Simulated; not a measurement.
# Be2O9PbNb2, a composed functional: a self-consistent calculation at fixed positions

Program: an electronic-structure code (development build), plane waves with its own PAW datasets. The cell is a known structure type with other elements put in, at an estimated volume. It was generated, and needn't be a real material.

## Input

Lengths are in Å, energies in eV and positions fractional. Keys for the starting density, mixing and convergence are left out.

```yaml
crystal:
  lattice:
    - [-2.539636, 2.544722, 0.0]
    - [2.539636, 0.0, 11.8057]
    - [2.539636, 2.544722, 0.0]
  atoms:
    - { symbol: Be, position: [0.202, 0.404, 0.798] }
    - { symbol: Be, position: [0.798, 0.596, 0.202] }
    - { symbol: O, position: [0.25, 0.5, 0.25] }
    - { symbol: O, position: [0.5, 0.0, 0.5] }
    - { symbol: Pb, position: [0.0, 0.0, 0.0] }
    - { symbol: O, position: [0.088, 0.176, 0.412] }
    - { symbol: O, position: [0.412, 0.824, 0.088] }
    - { symbol: Nb, position: [0.412, 0.824, 0.588] }
    - { symbol: Nb, position: [0.588, 0.176, 0.412] }
    - { symbol: O, position: [0.324, 0.648, 0.676] }
    - { symbol: O, position: [0.676, 0.352, 0.324] }
    - { symbol: O, position: [0.912, 0.824, 0.588] }
    - { symbol: O, position: [0.588, 0.176, 0.912] }
    - { symbol: O, position: [0.75, 0.5, 0.75] }
kpoints:
  mp_grid: { grid: [5, 2, 5], shift: [0.0, 0.5, 0.0] }
magnetization:
  spin_polarized: false
scf:
  occupations: { method: fermi_dirac, width: 0.0165 }
  lower_state_search: "off"
hamiltonian:
  pseudopotentials: { kind: paw }
  xc: { exchange: r2scan, correlation: pbesol }
basis:
  ecutwfc: 500
```

## Result

- Free energy: -26385.6887 eV per cell, -1884.6921 eV per atom (its zero depends on the PAW datasets)
- Energy extrapolated to zero smearing: -26385.6851 eV per cell
- Valence electrons: 98
- k-points at the start of the run: 15
- Spin: not polarised

Electrons near each atom are the smooth valence density's integral over a sphere (radii in Å: Be 1.31, O 0.95, Pb 1.40, Nb 1.40). The spheres may overlap, only waves up to 11 Å⁻¹ are summed, and the values aren't ionic charges.

| Atom | Electrons |
|---|---|
| Be 1 | 1.09 |
| Be 2 | 1.09 |
| O 3 | 5.42 |
| O 4 | 5.85 |
| Pb 5 | 11.94 |
| O 6 | 6.08 |
| O 7 | 6.08 |
| Nb 8 | 13.36 |
| Nb 9 | 13.36 |
| O 10 | 5.54 |
| O 11 | 5.54 |
| O 12 | 6.08 |
| O 13 | 6.08 |
| O 14 | 5.42 |

Long-wave Fourier components of the smooth valence density, as its integral over the cell times exp(-iG·r), in electrons:

| h k l | d, Å | Re | Im |
|---|---|---|---|
| 0 1 0 | 11.806 | 18.8 | 0.00 |
| 0 2 0 | 5.903 | 0.02 | 0.00 |
| 0 3 0 | 3.935 | -22.8 | 0.00 |
| 0 0 1 | 3.554 | -13.8 | 0.00 |
| 0 1 1 | 3.554 | -13.8 | 0.00 |
| 1 0 0 | 3.554 | -13.8 | 0.00 |
| 1 -1 0 | 3.554 | -13.8 | 0.00 |
| 0 1 -1 | 3.270 | 13.5 | 0.00 |
| 0 2 1 | 3.270 | 13.5 | 0.00 |
| 1 1 0 | 3.270 | 13.5 | 0.00 |
| 1 -2 0 | 3.270 | 13.5 | 0.00 |
| 0 4 0 | 2.951 | 3.89 | 0.00 |
| 0 2 -1 | 2.861 | 8.58 | 0.00 |
| 1 2 0 | 2.861 | 8.58 | 0.00 |

This state isn't known to be the ground state.
